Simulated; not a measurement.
# YRbS2, PBE: a self-consistent calculation at fixed positions

Program: an electronic-structure code (development build), plane waves with its own PAW datasets. The cell is strained, with displaced atoms. It was generated, and needn't be a real material.

## Input

Lengths are in Å, energies in eV and positions fractional. Keys for the starting density, mixing and convergence are left out.

```yaml
crystal:
  lattice:
    - [4.060584, -0.019789, 0.002518]
    - [-2.04743, 3.586581, -0.050825]
    - [-2.031268, 1.094446, 7.667447]
  atoms:
    - { symbol: "Y", position: [0.4798, 0.47349, 0.502074] }
    - { symbol: Rb, position: [0.001687, 0.998942, 0.99109] }
    - { symbol: S, position: [0.236531, 0.771087, 0.691178] }
    - { symbol: S, position: [0.77577, 0.224869, 0.304557] }
kpoints:
  mp_grid: { grid: [5, 5, 3], shift: [0.5, 0.5, 0.0] }
magnetization:
  spin_polarized: false
scf:
  occupations: { method: fermi_dirac }
  lower_state_search: "off"
hamiltonian:
  pseudopotentials: { kind: paw }
  xc: pbe
basis:
  ecutwfc: 420
```

## Result

- Free energy: -8927.6302 eV per cell, -2231.9075 eV per atom (its zero depends on the PAW datasets)
- Energy extrapolated to zero smearing: -8927.6302 eV per cell
- Valence electrons: 32
- k-points at the start of the run: 38
- Spin: not polarised

Electrons near each atom are the smooth valence density's integral over a sphere (radii in Å: Y 1.40, Rb 1.40, S 1.32). The spheres may overlap, only waves up to 11 Å⁻¹ are summed, and the values aren't ionic charges.

| Atom | Electrons |
|---|---|
| Y 1 | 8.78 |
| Rb 2 | 7.48 |
| S 3 | 5.39 |
| S 4 | 5.36 |

Long-wave Fourier components of the smooth valence density, as the integral over the cell of the density times exp(-iG·r), in electrons:

| h k l | d, Å | Re | Im |
|---|---|---|---|
| 0 0 1 | 7.683 | -5.55 | 0.49 |
| 0 0 2 | 3.841 | 6.19 | 0.28 |
| 0 1 0 | 3.548 | 0.01 | -0.97 |
| 1 -1 -1 | 3.497 | -0.49 | -0.24 |
| 1 0 0 | 3.470 | -0.18 | -0.86 |
| 1 -1 0 | 3.403 | 4.44 | 0.01 |
| 0 1 1 | 3.388 | 4.27 | 1.06 |
| 1 0 -1 | 3.375 | 4.31 | 0.85 |
| 0 1 -1 | 3.077 | 14.6 | 0.74 |
| 1 -1 -2 | 3.000 | 14.2 | -0.99 |
| 1 0 1 | 2.985 | 14.0 | 0.65 |
| 1 -1 1 | 2.831 | 1.79 | 0.29 |
| 1 0 -2 | 2.813 | 1.63 | -1.40 |
| 0 1 2 | 2.788 | 1.51 | -0.15 |

This state isn't known to be the ground state.
